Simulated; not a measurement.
# C2Cl6F6Si2, r2SCAN: a self-consistent calculation at fixed positions

Program: an electronic-structure code (development build), plane waves with its own PAW datasets. The cell is a slab in vacuum. It was generated, and needn't be a real material.

## Input

Lengths are in Å, energies in eV and positions fractional. Keys for the starting density, mixing and convergence are left out.

```yaml
crystal:
  lattice:
    - [7.418205, 0.0, 0.0]
    - [1.678516, 9.67494, 0.0]
    - [0.0, 0.0, 13.221848]
  atoms:
    - { symbol: C, position: [0.321465, 0.555778, 0.168334] }
    - { symbol: C, position: [0.599339, 0.943087, 0.247524] }
    - { symbol: Cl, position: [0.240374, 0.300146, 0.291308] }
    - { symbol: Cl, position: [0.005145, 0.992695, 0.243571] }
    - { symbol: Cl, position: [0.674952, 0.200299, 0.125199] }
    - { symbol: Cl, position: [0.916443, 0.507284, 0.169609] }
    - { symbol: F, position: [0.357525, 0.476166, 0.087426] }
    - { symbol: F, position: [0.570515, 0.024171, 0.32851] }
    - { symbol: Cl, position: [0.172918, 0.197673, 0.021861] }
    - { symbol: Cl, position: [0.81862, 0.881624, 0.044756] }
    - { symbol: Si, position: [0.14358, 0.498009, 0.250472] }
    - { symbol: Si, position: [0.772429, 0.00382, 0.163047] }
    - { symbol: F, position: [0.472735, 0.548119, 0.215305] }
    - { symbol: F, position: [0.657512, 0.815562, 0.2791] }
    - { symbol: F, position: [0.444817, 0.948497, 0.197773] }
    - { symbol: F, position: [0.263167, 0.683611, 0.137484] }
kpoints:
  mp_grid: { grid: [3, 2, 1], shift: [0.5, 0.0, 0.0] }
magnetization:
  spin_polarized: false
scf:
  occupations: { method: cold, width: 0.0612 }
  lower_state_search: "off"
hamiltonian:
  pseudopotentials: { kind: paw }
  xc: r2scan
basis:
  ecutwfc: 500
```

## Result

- Free energy: -13143.0586 eV per cell, -821.4412 eV per atom (its zero depends on the PAW datasets)
- Energy extrapolated to zero smearing: -13143.0573 eV per cell
- Valence electrons: 100
- k-points at the start of the run: 4
- Spin: not polarised

Electrons near each atom are the smooth valence density's integral over a sphere (radii in Å: C 1.06, Cl 1.28, F 0.96, Si 1.40). The spheres may overlap, only waves up to 11 Å⁻¹ are summed, and the values aren't ionic charges.

| Atom | Electrons |
|---|---|
| C 1 | 6.10 |
| C 2 | 5.91 |
| Cl 3 | 6.25 |
| Cl 4 | 6.33 |
| Cl 5 | 6.32 |
| Cl 6 | 6.28 |
| F 7 | 6.89 |
| F 8 | 6.90 |
| Cl 9 | 6.00 |
| Cl 10 | 6.35 |
| Si 11 | 4.10 |
| Si 12 | 4.73 |
| F 13 | 6.97 |
| F 14 | 6.91 |
| F 15 | 6.91 |
| F 16 | 6.91 |

Long-wave Fourier components of the smooth valence density, as the integral over the cell of the density times exp(-iG·r), in electrons:

| h k l | d, Å | Re | Im |
|---|---|---|---|
| 0 0 1 | 13.222 | 33.4 | -75.5 |
| 0 1 0 | 9.675 | 7.14 | 3.21 |
| 0 1 1 | 7.808 | 1.64 | -5.11 |
| 0 1 -1 | 7.808 | -11.1 | 4.34 |
| 1 0 0 | 7.309 | -14.7 | -5.02 |
| 0 0 2 | 6.611 | -31.8 | -30.5 |
| 1 0 1 | 6.397 | -0.47 | 9.94 |
| 1 0 -1 | 6.397 | 3.82 | -21.1 |
| 1 1 0 | 6.380 | -10.1 | 17.9 |
| 1 1 1 | 5.746 | 19.9 | 15.6 |
| 1 1 -1 | 5.746 | -4.23 | 0.07 |
| 0 1 2 | 5.458 | 1.22 | 3.36 |
| 0 1 -2 | 5.458 | -8.34 | -21.6 |
| 1 -1 0 | 5.404 | 4.56 | 28.5 |

This state isn't known to be the ground state.
